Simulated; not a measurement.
# Cr3Te, a composed functional: a self-consistent calculation at fixed positions

Program: an electronic-structure code (development build), plane waves with its own PAW datasets. The cell is a known structure type with other elements put in, at an estimated volume. It was generated, and needn't be a real material.

## Input

Lengths are in Å, energies in eV and positions fractional. Keys for the starting density, mixing and convergence are left out.

```yaml
crystal:
  lattice:
    - [4.282444, 0.0, 0.0]
    - [0.0, 4.282444, 0.0]
    - [0.0, 0.0, 4.040041]
  atoms:
    - { symbol: Cr, position: [0.0, 0.5, 0.5] }
    - { symbol: Cr, position: [0.5, 0.0, 0.5] }
    - { symbol: Te, position: [0.0, 0.0, 0.0] }
    - { symbol: Cr, position: [0.5, 0.5, 0.0] }
kpoints:
  mp_grid: { grid: [3, 3, 3], shift: [0, 0, 0] }
magnetization:
  spin_polarized: false
scf:
  occupations: { method: methfessel_paxton, width: 0.0385 }
hamiltonian:
  pseudopotentials: { kind: paw }
  xc: { preset: r2scan0, exx: 0.359 }
basis:
  ecutwfc: 500
```

## Result

The hybrid ran on the mesh above. Its free energy and density were then corrected to a 4×4×5 mesh, by adding the change that an r2SCAN run showed between the two meshes.

- Free energy: -17125.9094 eV per cell, -4281.4773 eV per atom (its zero depends on the PAW datasets)
- Valence electrons: 58
- k-points at the start of the run: 6
- Spin: not polarised

Electrons near each atom are the smooth valence density's integral over a sphere (radii in Å: Cr 1.40, Te 1.40). The spheres may overlap, only waves up to 11 Å⁻¹ are summed, and the values aren't ionic charges.

| Atom | Electrons |
|---|---|
| Cr 1 | 12.99 |
| Cr 2 | 12.99 |
| Te 3 | 14.20 |
| Cr 4 | 12.97 |

Long-wave Fourier components of the smooth valence density, as its integral over the cell times exp(-iG·r), in electrons:

| h k l | d, Å | Re | Im |
|---|---|---|---|
| 0 1 0 | 4.282 | 0.58 | 0.00 |
| 1 0 0 | 4.282 | 0.58 | 0.00 |
| 0 0 1 | 4.040 | 0.44 | 0.00 |
| 1 1 0 | 3.028 | 0.16 | 0.00 |
| 1 -1 0 | 3.028 | 0.16 | 0.00 |
| 0 1 1 | 2.939 | 0.06 | 0.00 |
| 0 1 -1 | 2.939 | 0.06 | 0.00 |
| 1 0 1 | 2.939 | 0.06 | 0.00 |
| 1 0 -1 | 2.939 | 0.06 | 0.00 |
| 1 1 1 | 2.423 | 31.3 | 0.00 |
| 1 1 -1 | 2.423 | 31.3 | 0.00 |
| 1 -1 1 | 2.423 | 31.3 | 0.00 |
| 1 -1 -1 | 2.423 | 31.3 | 0.00 |
| 0 2 0 | 2.141 | 27.7 | 0.00 |

This state isn't known to be the ground state.
